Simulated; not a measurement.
# O10Rb3Sc3, RPBE: a self-consistent calculation at fixed positions

Program: an electronic-structure code (development build), plane waves with its own PAW datasets. The system is an isolated atom, molecule or cluster in a periodic box.

## Input

Lengths are in Å, energies in eV and positions fractional. Keys for the starting density, mixing and convergence are left out.

```yaml
crystal:
  lattice:
    - [14.841441, 0.0, 0.0]
    - [0.0, 13.728455, 0.0]
    - [0.0, 0.0, 14.321459]
  atoms:
    - { symbol: O, position: [0.624202773, 0.479280134, 0.666259099] }
    - { symbol: O, position: [0.595434949, 0.65459698, 0.581369182] }
    - { symbol: O, position: [0.701720317, 0.539963519, 0.476974624] }
    - { symbol: Rb, position: [0.628372936, 0.363310694, 0.508764676] }
    - { symbol: O, position: [0.420480259, 0.447602907, 0.690890406] }
    - { symbol: O, position: [0.391254249, 0.610127217, 0.609784788] }
    - { symbol: O, position: [0.497280436, 0.508397701, 0.501097919] }
    - { symbol: Sc, position: [0.507366973, 0.54573508, 0.639436783] }
    - { symbol: Rb, position: [0.430351804, 0.322461661, 0.534022555] }
    - { symbol: O, position: [0.464972383, 0.677538339, 0.420197623] }
    - { symbol: O, position: [0.570102206, 0.564350702, 0.309109594] }
    - { symbol: Sc, position: [0.575925658, 0.606623678, 0.448768034] }
    - { symbol: Rb, position: [0.505931472, 0.393458557, 0.340780778] }
    - { symbol: O, position: [0.298279683, 0.470191136, 0.522647134] }
    - { symbol: O, position: [0.368186509, 0.533063592, 0.333849768] }
    - { symbol: Sc, position: [0.377120319, 0.574882381, 0.472313378] }
kpoints:
  mp_grid: { grid: [1, 1, 1], shift: [0.0, 0.0, 0.0] }
magnetization:
  spin_polarized: false
scf:
  occupations: { method: fermi_dirac }
  lower_state_search: "off"
hamiltonian:
  pseudopotentials: { kind: paw }
  xc: rpbe
basis:
  ecutwfc: 420
```

## Result

- Free energy: -21925.2521 eV per cell, -1370.3283 eV per atom (its zero depends on the PAW datasets)
- Energy extrapolated to zero smearing: -21924.8035 eV per cell
- Valence electrons: 120
- k-points at the start of the run: 1
- Spin: not polarised

Electrons near each atom are the smooth valence density's integral over a sphere (radii in Å: O 0.95, Rb 1.40, Sc 1.40). The spheres may overlap, only waves up to 11 Å⁻¹ are summed, and the values aren't ionic charges.

| Atom | Electrons |
|---|---|
| O 1 | 5.40 |
| O 2 | 5.44 |
| O 3 | 5.34 |
| Rb 4 | 7.51 |
| O 5 | 5.38 |
| O 6 | 5.50 |
| O 7 | 5.80 |
| Sc 8 | 10.29 |
| Rb 9 | 7.49 |
| O 10 | 5.51 |
| O 11 | 5.37 |
| Sc 12 | 10.40 |
| Rb 13 | 7.52 |
| O 14 | 5.39 |
| O 15 | 5.36 |
| Sc 16 | 10.24 |

Long-wave Fourier components of the smooth valence density, as its integral over the cell times exp(-iG·r), in electrons:

| h k l | d, Å | Re | Im |
|---|---|---|---|
| 1 0 0 | 14.841 | -93.5 | -1.60 |
| 0 0 1 | 14.322 | -91.6 | 2.16 |
| 0 1 0 | 13.729 | -95.4 | 11.4 |
| 1 0 1 | 10.306 | 69.6 | -0.33 |
| 1 0 -1 | 10.306 | 69.9 | 2.38 |
| 1 1 0 | 10.078 | 72.4 | -7.69 |
| 1 -1 0 | 10.078 | 73.6 | 11.6 |
| 0 1 1 | 9.911 | 73.5 | -12.4 |
| 0 1 -1 | 9.911 | 68.8 | -6.96 |
| 1 1 1 | 8.242 | -53.5 | 8.34 |
| 1 1 -1 | 8.242 | -51.5 | 5.50 |
| 1 -1 1 | 8.242 | -51.4 | -6.64 |
| 1 -1 -1 | 8.242 | -54.8 | -13.0 |
| 2 0 0 | 7.421 | 38.6 | 1.98 |

This state isn't known to be the ground state.
